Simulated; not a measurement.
# CaF6Cs2, a composed functional: a self-consistent calculation at fixed positions

Program: an electronic-structure code (development build), plane waves with its own PAW datasets. The cell is a known structure type with other elements put in, at an estimated volume. It was generated, and needn't be a real material.

## Input

Lengths are in Å, energies in eV and positions fractional. Keys for the starting density, mixing and convergence are left out.

```yaml
crystal:
  lattice:
    - [3.289137, 5.696947, 0.0]
    - [-3.289137, 5.696947, 0.0]
    - [0.0, 0.0, 5.168127]
  atoms:
    - { symbol: Ca, position: [0.0, 0.0, 0.0] }
    - { symbol: F, position: [0.136, 0.728, 0.2] }
    - { symbol: F, position: [0.136, 0.136, 0.2] }
    - { symbol: F, position: [0.728, 0.136, 0.2] }
    - { symbol: F, position: [0.864, 0.272, 0.8] }
    - { symbol: F, position: [0.272, 0.864, 0.8] }
    - { symbol: F, position: [0.864, 0.864, 0.8] }
    - { symbol: Cs, position: [0.33333, 0.33334, 0.69] }
    - { symbol: Cs, position: [0.66667, 0.66666, 0.31] }
kpoints:
  mp_grid: { grid: [3, 3, 4], shift: [0.0, 0.0, 0.5] }
magnetization:
  spin_polarized: false
scf:
  occupations: { method: fermi_dirac, width: 0.0247 }
  lower_state_search: "off"
hamiltonian:
  pseudopotentials: { kind: paw }
  xc: { exchange: r2scan, correlation: pbesol }
basis:
  ecutwfc: 500
```

## Result

- Free energy: -18084.8567 eV per cell, -2009.4285 eV per atom (its zero depends on the PAW datasets)
- Energy extrapolated to zero smearing: -18084.8176 eV per cell
- Valence electrons: 70
- k-points at the start of the run: 8
- Spin: not polarised

Electrons near each atom are the smooth valence density's integral over a sphere (radii in Å: Ca 1.40, F 0.96, Cs 1.40). The spheres may overlap, only waves up to 11 Å⁻¹ are summed, and the values aren't ionic charges.

| Atom | Electrons |
|---|---|
| Ca 1 | 10.84 |
| F 2 | 6.69 |
| F 3 | 6.69 |
| F 4 | 6.69 |
| F 5 | 6.69 |
| F 6 | 6.69 |
| F 7 | 6.69 |
| Cs 8 | 6.67 |
| Cs 9 | 6.67 |

Long-wave Fourier components of the smooth valence density, as its integral over the cell times exp(-iG·r), in electrons:

| h k l | d, Å | Re | Im |
|---|---|---|---|
| 0 1 0 | 5.697 | 17.6 | 0.00 |
| 1 0 0 | 5.697 | 17.6 | 0.00 |
| 1 1 0 | 5.697 | 17.6 | 0.00 |
| 0 0 1 | 5.168 | 15.7 | 0.00 |
| 0 1 1 | 3.828 | 13.9 | 0.00 |
| 0 1 -1 | 3.828 | 11.6 | 0.00 |
| 1 0 1 | 3.828 | 13.9 | 0.00 |
| 1 0 -1 | 3.828 | 11.6 | 0.00 |
| 1 1 1 | 3.828 | 11.6 | 0.00 |
| 1 1 -1 | 3.828 | 13.9 | 0.00 |
| 1 -1 0 | 3.289 | 5.38 | 0.00 |
| 2 1 0 | 3.289 | 5.38 | 0.00 |
| 1 2 0 | 3.289 | 5.38 | 0.00 |
| 0 2 0 | 2.849 | -10.5 | 0.00 |

This state isn't known to be the ground state.
